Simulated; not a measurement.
# FeSnAg2S4, a composed functional: a self-consistent calculation at fixed positions

Program: an electronic-structure code (development build), plane waves with its own PAW datasets. The cell is strained, with displaced atoms. It was generated, and needn't be a real material.

## Input

Lengths are in Å, energies in eV and positions fractional. Keys for the starting density, mixing and convergence are left out.

```yaml
crystal:
  lattice:
    - [-0.007569, 5.632142, -0.021597]
    - [5.803565, -0.007569, 0.071898]
    - [2.829357, 2.832905, -5.49232]
  atoms:
    - { symbol: Fe, position: [0.952819, 0.995675, 0.015958] }
    - { symbol: Sn, position: [0.490113, 0.483142, 0.976998] }
    - { symbol: Ag, position: [0.260849, 0.758679, 0.48734] }
    - { symbol: Ag, position: [0.755979, 0.237312, 0.503765] }
    - { symbol: S, position: [0.388738, 0.393052, 0.726529] }
    - { symbol: S, position: [0.614231, 0.132724, 0.257804] }
    - { symbol: S, position: [0.913211, 0.880713, 0.710411] }
    - { symbol: S, position: [0.136102, 0.642865, 0.261657] }
kpoints:
  mp_grid: { grid: [4, 4, 3], shift: [0.0, 0.0, 0.0] }
magnetization:
  spin_polarized: false
scf:
  occupations: { method: fermi_dirac }
  lower_state_search: "off"
hamiltonian:
  pseudopotentials: { kind: paw }
  xc: { exchange: { b88: 0.45, pbe: 0.55 }, correlation: pbesol }
basis:
  ecutwfc: 420
```

## Result

- Free energy: -29370.2353 eV per cell, -3671.2794 eV per atom (its zero depends on the PAW datasets)
- Energy extrapolated to zero smearing: -29370.0527 eV per cell
- Valence electrons: 92
- k-points at the start of the run: 26
- Spin: not polarised

Electrons near each atom are the smooth valence density's integral over a sphere (radii in Å: Fe 1.40, Sn 1.40, Ag 1.40, S 1.32). The spheres may overlap, only waves up to 11 Å⁻¹ are summed, and the values aren't ionic charges.

| Atom | Electrons |
|---|---|
| Fe 1 | 15.18 |
| Sn 2 | 12.32 |
| Ag 3 | 18.48 |
| Ag 4 | 18.21 |
| S 5 | 5.50 |
| S 6 | 5.46 |
| S 7 | 5.43 |
| S 8 | 5.38 |

Long-wave Fourier components of the smooth valence density, as its integral over the cell times exp(-iG·r), in electrons:

| h k l | d, Å | Re | Im |
|---|---|---|---|
| 0 0 1 | 5.516 | -10.0 | -0.89 |
| 0 1 0 | 5.189 | 5.09 | -0.30 |
| 0 1 1 | 5.084 | 2.45 | -4.68 |
| 1 0 1 | 5.032 | 1.34 | 1.16 |
| 1 0 0 | 5.001 | 1.80 | 2.45 |
| 1 -1 0 | 4.046 | -7.38 | 3.73 |
| 1 1 1 | 4.036 | -7.86 | 5.53 |
| 1 -1 1 | 3.299 | 46.4 | 14.0 |
| 1 1 0 | 3.276 | 48.4 | 16.0 |
| 1 1 2 | 3.239 | 45.8 | -6.02 |
| 1 -1 -1 | 3.228 | 45.0 | -11.2 |
| 0 1 -1 | 3.142 | -0.01 | 1.95 |
| 1 0 2 | 3.090 | 6.60 | -1.44 |
| 0 1 2 | 3.072 | 3.32 | -5.78 |

This state isn't known to be the ground state.
